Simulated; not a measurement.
# Na2O8B2Ca2, PBE: a self-consistent calculation at fixed positions

Program: an electronic-structure code (development build), plane waves with its own PAW datasets. The cell is a known structure type with other elements put in, then strained and with its atoms displaced. It was generated, and needn't be a real material.

## Input

Lengths are in Å, energies in eV and positions fractional. Keys for the starting density, mixing and convergence are left out.

```yaml
crystal:
  lattice:
    - [3.011162, 4.496427, 0.148555]
    - [2.903814, -4.428457, 0.006944]
    - [-0.189039, -0.109004, -7.186724]
  atoms:
    - { symbol: Na, position: [0.516466, 0.54375, 0.011727] }
    - { symbol: Na, position: [0.487474, 0.485078, 0.513771] }
    - { symbol: O, position: [0.247396, 0.741926, 0.449788] }
    - { symbol: O, position: [0.790227, 0.277731, 0.939789] }
    - { symbol: O, position: [0.784263, 0.265182, 0.570872] }
    - { symbol: O, position: [0.24226, 0.739155, 0.040412] }
    - { symbol: O, position: [0.742568, 0.829565, 0.74628] }
    - { symbol: O, position: [0.309672, 0.190878, 0.254232] }
    - { symbol: O, position: [0.848242, 0.698818, 0.239408] }
    - { symbol: O, position: [0.196001, 0.280339, 0.756389] }
    - { symbol: B, position: [0.829349, 0.14976, 0.738103] }
    - { symbol: B, position: [0.134099, 0.841999, 0.248677] }
    - { symbol: Ca, position: [0.161284, 0.81108, 0.742949] }
    - { symbol: Ca, position: [0.86891, 0.216791, 0.246521] }
kpoints:
  mp_grid: { grid: [4, 4, 3], shift: [0.0, 0.0, 0.5] }
magnetization:
  spin_polarized: false
scf:
  occupations: { method: fermi_dirac, width: 0.0602 }
  lower_state_search: "off"
hamiltonian:
  pseudopotentials: { kind: paw }
  xc: pbe
basis:
  ecutwfc: 420
```

## Result

- Free energy: -11460.5064 eV per cell, -818.6076 eV per atom (its zero depends on the PAW datasets)
- Energy extrapolated to zero smearing: -11460.3790 eV per cell
- Valence electrons: 92
- k-points at the start of the run: 26
- Spin: not polarised

Electrons near each atom are the smooth valence density's integral over a sphere (radii in Å: Na 1.40, O 0.95, B 1.15, Ca 1.40). The spheres may overlap, only waves up to 11 Å⁻¹ are summed, and the values aren't ionic charges.

| Atom | Electrons |
|---|---|
| Na 1 | 8.48 |
| Na 2 | 8.43 |
| O 3 | 5.52 |
| O 4 | 5.51 |
| O 5 | 5.71 |
| O 6 | 5.49 |
| O 7 | 5.61 |
| O 8 | 5.52 |
| O 9 | 5.71 |
| O 10 | 5.46 |
| B 11 | 3.93 |
| B 12 | 3.54 |
| Ca 13 | 8.57 |
| Ca 14 | 8.40 |

Long-wave Fourier components of the smooth valence density, as its integral over the cell times exp(-iG·r), in electrons:

| h k l | d, Å | Re | Im |
|---|---|---|---|
| 0 0 1 | 7.177 | 0.24 | 1.51 |
| 1 0 0 | 4.977 | 1.62 | -1.06 |
| 0 1 0 | 4.876 | -8.90 | 0.75 |
| 1 -1 0 | 4.460 | 0.43 | -0.07 |
| 1 0 -1 | 4.211 | 0.15 | 1.89 |
| 0 1 -1 | 4.083 | 1.98 | 0.50 |
| 0 1 1 | 3.984 | -3.24 | 4.54 |
| 1 0 1 | 3.978 | 1.04 | 1.49 |
| 1 -1 -1 | 3.840 | 5.13 | 0.64 |
| 1 -1 1 | 3.738 | -5.01 | 1.72 |
| 0 0 2 | 3.588 | -6.26 | -3.56 |
| 1 0 -2 | 2.998 | -23.9 | -1.94 |
| 1 1 0 | 2.954 | 25.3 | -2.66 |
| 0 1 -2 | 2.927 | -20.5 | 1.52 |

This state isn't known to be the ground state.
